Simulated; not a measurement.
# Lu2Cu2O7, PBE +U: a self-consistent calculation at fixed positions

Program: an electronic-structure code (development build), plane waves with its own PAW datasets. The cell is a known structure type with other elements put in, at an estimated volume. It was generated, and needn't be a real material.

## Input

Lengths are in Å, energies in eV and positions fractional. Keys for the starting density, mixing and convergence are left out.

```yaml
crystal:
  lattice:
    - [3.33163, 4.352995, 0.0]
    - [3.33163, -4.352995, 0.0]
    - [0.964438, 0.0, -4.541225]
  atoms:
    - { symbol: Lu, position: [0.30718, 0.69282, 0.0] }
    - { symbol: Lu, position: [0.69282, 0.30718, 0.0] }
    - { symbol: Cu, position: [0.2196, 0.2196, 0.5879], spin: 1.0 }
    - { symbol: Cu, position: [0.7804, 0.7804, 0.4121], spin: -1.0 }
    - { symbol: O, position: [0.0, 0.0, 0.5] }
    - { symbol: O, position: [0.3832, 0.3832, 0.2844] }
    - { symbol: O, position: [0.6168, 0.6168, 0.7156] }
    - { symbol: O, position: [0.3877, 0.0857, 0.78] }
    - { symbol: O, position: [0.9143, 0.6123, 0.22] }
    - { symbol: O, position: [0.6123, 0.9143, 0.22] }
    - { symbol: O, position: [0.0857, 0.3877, 0.78] }
kpoints:
  mp_grid: { grid: [4, 4, 4], shift: [0.0, 0.0, 0.5] }
magnetization:
  spin_polarized: true
scf:
  occupations: { method: fermi_dirac }
hamiltonian:
  pseudopotentials: { kind: paw }
  xc: pbe
  hubbard:
    sites: [{ species: Cu, l: d, u_eff: 2.25 }]
    projectors: all-electron-ortho-atomic
basis:
  ecutwfc: 420
```

## Result

- Free energy: -46678.8298 eV per cell, -4243.5300 eV per atom (its zero depends on the PAW datasets)
- Energy extrapolated to zero smearing: -46678.8049 eV per cell
- Valence electrons: 130
- k-points at the start of the run: 20
- Spin: collinear
- Total spin moment of the cell: about 0.0 μB

Electrons near each atom are the smooth valence density's integral over a sphere (radii in Å: Lu 1.40, Cu 1.40, O 0.95). The spheres may overlap, only waves up to 11 Å⁻¹ are summed, and the values aren't ionic charges. The spin moments are the program's own, from other spheres that don't overlap.

| Atom | Electrons | Spin moment, μB |
|---|---|---|
| Lu 1 | 23.17 | 0.00 |
| Lu 2 | 23.17 | 0.00 |
| Cu 3 | 22.76 | 0.68 |
| Cu 4 | 22.76 | -0.68 |
| O 5 | 5.95 | 0.00 |
| O 6 | 5.90 | 0.20 |
| O 7 | 5.90 | -0.20 |
| O 8 | 5.86 | 0.21 |
| O 9 | 5.86 | -0.21 |
| O 10 | 5.86 | -0.21 |
| O 11 | 5.86 | 0.21 |

Long-wave Fourier components of the smooth valence density, as its integral over the cell times exp(-iG·r), in electrons:

| h k l | d, Å | Re | Im |
|---|---|---|---|
| 0 1 0 | 5.218 | -10.3 | 0.00 |
| 1 0 0 | 5.218 | -10.3 | 0.00 |
| 0 0 1 | 4.541 | 9.72 | 0.00 |
| 1 -1 0 | 4.353 | 11.0 | 0.00 |
| 0 1 1 | 3.748 | -0.83 | 0.00 |
| 1 0 1 | 3.748 | -0.83 | 0.00 |
| 1 1 0 | 3.259 | -4.59 | 0.00 |
| 0 1 -1 | 3.174 | -39.7 | 0.00 |
| 1 0 -1 | 3.174 | -39.7 | 0.00 |
| 1 -1 1 | 3.143 | -59.0 | 0.00 |
| 1 -1 -1 | 3.143 | -59.0 | 0.00 |
| 1 1 1 | 2.954 | 65.7 | 0.00 |
| 1 -2 0 | 2.651 | 29.9 | 0.00 |
| 2 -1 0 | 2.651 | 29.9 | 0.00 |

This state isn't known to be the ground state.
